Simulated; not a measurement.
# Cu2Nb4S7Se, PBE: a self-consistent calculation at fixed positions

Program: an electronic-structure code (development build), plane waves with its own PAW datasets. The cell is a crystal's, with a point defect. It was generated, and needn't be a real material.

## Input

Lengths are in Å, energies in eV and positions fractional. Keys for the starting density, mixing and convergence are left out.

```yaml
crystal:
  lattice:
    - [0.011623, 5.176061, 5.178011]
    - [5.174516, 0.021618, 5.168016]
    - [5.206652, 5.198203, -0.010518]
  atoms:
    - { symbol: Cu, position: [0.132758, 0.120877, 0.117675], spin: 1.0 }
    - { symbol: Cu, position: [0.872002, 0.879699, 0.879671], spin: 1.0 }
    - { symbol: Nb, position: [0.495058, 0.493899, 0.51003], spin: 1.0 }
    - { symbol: Nb, position: [0.995607, 0.501456, 0.479794], spin: 1.0 }
    - { symbol: Nb, position: [0.504006, 0.497294, 0.998072], spin: 1.0 }
    - { symbol: Nb, position: [0.490748, 0.990566, 0.507965], spin: 1.0 }
    - { symbol: S, position: [0.261395, 0.260018, 0.252362], spin: 0.0 }
    - { symbol: S, position: [0.259274, 0.738164, 0.750331], spin: 0.0 }
    - { symbol: Se, position: [0.252527, 0.240127, 0.736569], spin: 0.0 }
    - { symbol: S, position: [0.752552, 0.276011, 0.740927], spin: 0.0 }
    - { symbol: S, position: [0.720068, 0.276388, 0.251407], spin: 0.0 }
    - { symbol: S, position: [0.743703, 0.756048, 0.734029], spin: 0.0 }
    - { symbol: S, position: [0.240443, 0.749469, 0.247972], spin: 0.0 }
    - { symbol: S, position: [0.756856, 0.75168, 0.245212], spin: 0.0 }
kpoints:
  mp_grid: { grid: [3, 3, 3], shift: [0.0, 0.5, 0.0] }
magnetization:
  spin_polarized: true
scf:
  occupations: { method: fermi_dirac, width: 0.0251 }
hamiltonian:
  pseudopotentials: { kind: paw }
  xc: pbe
total_charge: 1
basis:
  ecutwfc: 420
```

## Result

- Free energy: -43263.6685 eV per cell, -3090.2620 eV per atom (its zero depends on the PAW datasets)
- Energy extrapolated to zero smearing: -43263.6593 eV per cell
- Valence electrons: 147
- k-points at the start of the run: 14
- Spin: collinear, with every site's spin moment under 0.01 μB

Electrons near each atom are the smooth valence density's integral over a sphere (radii in Å: Cu 1.40, Nb 1.40, S 1.32, Se 1.40). The spheres may overlap, only waves up to 11 Å⁻¹ are summed, and the values aren't ionic charges.

| Atom | Electrons |
|---|---|
| Cu 1 | 18.59 |
| Cu 2 | 18.61 |
| Nb 3 | 11.18 |
| Nb 4 | 11.28 |
| Nb 5 | 11.23 |
| Nb 6 | 11.26 |
| S 7 | 5.49 |
| S 8 | 5.45 |
| Se 9 | 15.29 |
| S 10 | 5.49 |
| S 11 | 5.43 |
| S 12 | 5.39 |
| S 13 | 5.40 |
| S 14 | 5.45 |

Long-wave Fourier components of the smooth valence density, as its integral over the cell times exp(-iG·r), in electrons:

| h k l | d, Å | Re | Im |
|---|---|---|---|
| 0 0 1 | 6.006 | 2.64 | 9.55 |
| 1 1 1 | 5.990 | 1.34 | -6.96 |
| 1 0 0 | 5.972 | 1.28 | -10.2 |
| 0 1 0 | 5.957 | 3.03 | -9.14 |
| 0 1 1 | 5.185 | 11.4 | 2.80 |
| 1 1 0 | 5.178 | -9.49 | -0.89 |
| 1 0 1 | 5.176 | 9.51 | -1.01 |
| 1 1 2 | 3.679 | -22.6 | -0.04 |
| 1 0 -1 | 3.671 | 22.5 | 2.55 |
| 0 1 -1 | 3.661 | 22.5 | -1.24 |
| 2 1 1 | 3.661 | -40.1 | 0.72 |
| 1 2 1 | 3.657 | -39.9 | -2.79 |
| 1 -1 0 | 3.648 | 40.1 | -3.40 |
| 0 1 2 | 3.136 | -33.2 | 6.08 |

This state isn't known to be the ground state.
